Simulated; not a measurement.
# Ag2Be2S3Se, a composed functional: a self-consistent calculation at fixed positions

Program: an electronic-structure code (development build), plane waves with its own PAW datasets. The cell is a crystal's, with a point defect. It was generated, and needn't be a real material.

## Input

Lengths are in Å, energies in eV and positions fractional. Keys for the starting density, mixing and convergence are left out.

```yaml
crystal:
  lattice:
    - [2.266485, -5.22031, -3.260565]
    - [0.004818, 1.904698, -3.148957]
    - [4.990703, 3.466792, -0.012546]
  atoms:
    - { symbol: Ag, position: [0.024803, 0.033502, 0.968936] }
    - { symbol: Ag, position: [0.470231, 0.503871, 0.978126] }
    - { symbol: Be, position: [0.276939, 0.256271, 0.539259] }
    - { symbol: Be, position: [0.7182, 0.760036, 0.543459] }
    - { symbol: S, position: [0.155138, 0.620234, 0.783485] }
    - { symbol: S, position: [0.641837, 0.105694, 0.834177] }
    - { symbol: Se, position: [0.372299, 0.825899, 0.184735] }
    - { symbol: S, position: [0.857085, 0.411068, 0.191943] }
kpoints:
  mp_grid: { grid: [3, 5, 3], shift: [0.0, 0.0, 0.5] }
magnetization:
  spin_polarized: false
scf:
  occupations: { method: fermi_dirac, width: 0.0233 }
  lower_state_search: "off"
hamiltonian:
  pseudopotentials: { kind: paw }
  xc:
    exchange: { pbe: { weight: 1.0, kappa: 0.867, mu: 0.1609 } }
    correlation: lyp
basis:
  ecutwfc: 420
```

## Result

- Free energy: -23372.2756 eV per cell, -2921.5345 eV per atom (its zero depends on the PAW datasets)
- Energy extrapolated to zero smearing: -23372.2712 eV per cell
- Valence electrons: 76
- k-points at the start of the run: 23
- Spin: not polarised

Electrons near each atom are the smooth valence density's integral over a sphere (radii in Å: Ag 1.40, Be 1.31, S 1.32, Se 1.40). The spheres may overlap, only waves up to 11 Å⁻¹ are summed, and the values aren't ionic charges.

| Atom | Electrons |
|---|---|
| Ag 1 | 18.41 |
| Ag 2 | 18.91 |
| Be 3 | 1.23 |
| Be 4 | 1.10 |
| S 5 | 5.66 |
| S 6 | 5.47 |
| Se 7 | 15.51 |
| S 8 | 5.20 |

Long-wave Fourier components of the smooth valence density, as its integral over the cell times exp(-iG·r), in electrons:

| h k l | d, Å | Re | Im |
|---|---|---|---|
| 1 0 0 | 6.449 | -7.66 | -12.6 |
| 0 0 1 | 5.704 | 41.1 | -2.54 |
| 1 0 -1 | 4.719 | 0.97 | -13.9 |
| 1 0 1 | 3.933 | -7.33 | -0.07 |
| 0 1 0 | 3.505 | 2.57 | 6.46 |
| 0 1 1 | 3.500 | 9.76 | -1.20 |
| 2 0 0 | 3.225 | 21.2 | 9.32 |
| 1 1 0 | 3.172 | 27.9 | -10.3 |
| 1 -1 -1 | 3.133 | 16.9 | -7.01 |
| 2 0 -1 | 3.055 | 6.02 | 1.10 |
| 1 1 1 | 3.022 | 9.77 | -4.45 |
| 1 -1 0 | 2.995 | 7.54 | 6.82 |
| 0 0 2 | 2.852 | 11.0 | 1.30 |
| 1 0 -2 | 2.803 | 6.73 | -4.30 |

This state isn't known to be the ground state.
